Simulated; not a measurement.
# AsSc, r2SCAN: a self-consistent calculation at fixed positions

Program: an electronic-structure code (development build), plane waves with its own PAW datasets. The cell matches entry 1527138 of the Crystallography Open Database, at 1.005 times its volume per atom.

## Input

Lengths are in Å, energies in eV and positions fractional. Keys for the starting density, mixing and convergence are left out.

```yaml
crystal:
  lattice:
    - [0.0, 2.736346, 2.736346]
    - [2.736346, 0.0, 2.736346]
    - [2.736346, 2.736346, 0.0]
  atoms:
    - { symbol: As, position: [0.5, 0.5, 0.5] }
    - { symbol: Sc, position: [0.0, 0.0, 0.0] }
kpoints:
  mp_grid: { grid: [6, 6, 6], shift: [0.0, 0.0, 0.0] }
magnetization:
  spin_polarized: false
scf:
  occupations: { method: gaussian, width: 0.0406 }
  lower_state_search: "off"
hamiltonian:
  pseudopotentials: { kind: paw }
  xc: r2scan
basis:
  ecutwfc: 500
```

## Result

- Free energy: -7008.3771 eV per cell, -3504.1885 eV per atom (its zero depends on the PAW datasets)
- Energy extrapolated to zero smearing: -7008.3771 eV per cell
- Valence electrons: 26
- k-points at the start of the run: 16
- Spin: not polarised

Electrons near each atom are the smooth valence density's integral over a sphere (radii in Å: As 1.40, Sc 1.40). The spheres may overlap, only waves up to 11 Å⁻¹ are summed, and the values aren't ionic charges.

| Atom | Electrons |
|---|---|
| As 1 | 14.36 |
| Sc 2 | 9.49 |

Long-wave Fourier components of the smooth valence density, as its integral over the cell times exp(-iG·r), in electrons:

| h k l | d, Å | Re | Im |
|---|---|---|---|
| 0 0 1 | 3.160 | -3.96 | 0.00 |
| 0 1 0 | 3.160 | -3.96 | 0.00 |
| 1 0 0 | 3.160 | -3.96 | 0.00 |
| 1 1 1 | 3.160 | -3.96 | 0.00 |
| 0 1 1 | 2.736 | 15.3 | 0.00 |
| 1 0 1 | 2.736 | 15.3 | 0.00 |
| 1 1 0 | 2.736 | 15.3 | 0.00 |
| 0 1 -1 | 1.935 | 10.7 | 0.00 |
| 1 0 -1 | 1.935 | 10.7 | 0.00 |
| 1 1 2 | 1.935 | 10.7 | 0.00 |
| 1 2 1 | 1.935 | 10.7 | 0.00 |
| 1 -1 0 | 1.935 | 10.7 | 0.00 |
| 2 1 1 | 1.935 | 10.7 | 0.00 |
| 0 1 2 | 1.650 | -2.71 | 0.00 |

This state isn't known to be the ground state.
